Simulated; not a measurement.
# Sr3O12N2H6, r2SCAN: a self-consistent calculation at fixed positions

Program: an electronic-structure code (development build), plane waves with its own PAW datasets. The cell is a crystal's, with a point defect. It was generated, and needn't be a real material.

## Input

Lengths are in Å, energies in eV and positions fractional. Keys for the starting density, mixing and convergence are left out.

```yaml
crystal:
  lattice:
    - [3.339548, 5.745096, -0.027375]
    - [-3.280833, 5.711197, -0.04817]
    - [0.022411, -0.047006, 6.930439]
  atoms:
    - { symbol: Sr, position: [0.666334, 0.649908, 0.00938] }
    - { symbol: Sr, position: [0.660699, 0.698518, 0.499697] }
    - { symbol: Sr, position: [0.325712, 0.327007, 0.524293] }
    - { symbol: O, position: [0.003872, 0.179571, 0.029195] }
    - { symbol: O, position: [0.975718, 0.204248, 0.51004] }
    - { symbol: O, position: [0.164172, 0.819218, 0.990888] }
    - { symbol: O, position: [0.207443, 0.793066, 0.50482] }
    - { symbol: O, position: [0.818267, 3.0e-05, 0.998503] }
    - { symbol: O, position: [0.815023, 0.994907, 0.503267] }
    - { symbol: "N", position: [0.993161, 0.000649, 0.005446] }
    - { symbol: "N", position: [0.994287, 0.992809, 0.510025] }
    - { symbol: O, position: [0.46314, 0.995927, 0.24923] }
    - { symbol: O, position: [0.443596, 0.016378, 0.761345] }
    - { symbol: O, position: [0.990263, 0.547441, 0.264672] }
    - { symbol: O, position: [0.989779, 0.54161, 0.763259] }
    - { symbol: O, position: [0.527318, 0.468343, 0.245204] }
    - { symbol: O, position: [0.539792, 0.462886, 0.753525] }
    - { symbol: H, position: [0.316469, 0.985554, 0.242242] }
    - { symbol: H, position: [0.314338, 0.979283, 0.758967] }
    - { symbol: H, position: [0.999122, 0.704028, 0.245271] }
    - { symbol: H, position: [0.987796, 0.692449, 0.757629] }
    - { symbol: H, position: [0.691271, 0.300148, 0.269462] }
    - { symbol: H, position: [0.68685, 0.316965, 0.737529] }
kpoints:
  mp_grid: { grid: [3, 3, 3], shift: [0.5, 0.5, 0.5] }
magnetization:
  spin_polarized: false
scf:
  occupations: { method: fermi_dirac, width: 0.0722 }
  lower_state_search: "off"
hamiltonian:
  pseudopotentials: { kind: paw }
  xc: r2scan
basis:
  ecutwfc: 500
```

## Result

- Free energy: -18348.7853 eV per cell, -797.7733 eV per atom (its zero depends on the PAW datasets)
- Energy extrapolated to zero smearing: -18348.6477 eV per cell
- Valence electrons: 118
- k-points at the start of the run: 14
- Spin: not polarised

Electrons near each atom are the smooth valence density's integral over a sphere (radii in Å: Sr 1.40, O 0.95, N 1.02, H 0.66). The spheres may overlap, only waves up to 11 Å⁻¹ are summed, and the values aren't ionic charges.

| Atom | Electrons |
|---|---|
| Sr 1 | 8.06 |
| Sr 2 | 8.09 |
| Sr 3 | 8.04 |
| O 4 | 6.04 |
| O 5 | 5.82 |
| O 6 | 6.17 |
| O 7 | 5.76 |
| O 8 | 6.19 |
| O 9 | 6.15 |
| N 10 | 7.57 |
| N 11 | 6.40 |
| O 12 | 5.74 |
| O 13 | 5.75 |
| O 14 | 5.68 |
| O 15 | 5.76 |
| O 16 | 5.62 |
| O 17 | 5.77 |
| H 18 | 0.96 |
| H 19 | 0.98 |
| H 20 | 0.83 |
| H 21 | 1.02 |
| H 22 | 0.76 |
| H 23 | 1.05 |

Long-wave Fourier components of the smooth valence density, as its integral over the cell times exp(-iG·r), in electrons:

| h k l | d, Å | Re | Im |
|---|---|---|---|
| 0 0 1 | 6.930 | -7.41 | 0.88 |
| 1 0 0 | 5.758 | 6.26 | 7.08 |
| 1 1 0 | 5.728 | 5.53 | -5.82 |
| 0 1 0 | 5.706 | 6.22 | 7.37 |
| 1 1 -1 | 4.444 | 6.50 | -5.89 |
| 0 1 -1 | 4.432 | 1.80 | 4.85 |
| 1 0 -1 | 4.431 | 2.29 | 5.53 |
| 1 0 1 | 4.426 | 5.46 | 5.02 |
| 1 1 1 | 4.386 | 3.58 | -6.04 |
| 0 1 1 | 4.379 | 4.25 | 4.14 |
| 0 0 2 | 3.465 | 18.3 | -2.69 |
| 2 1 0 | 3.322 | 11.4 | 2.85 |
| 1 -1 0 | 3.310 | 10.6 | -1.30 |
| 1 2 0 | 3.293 | 9.13 | -0.40 |

This state isn't known to be the ground state.
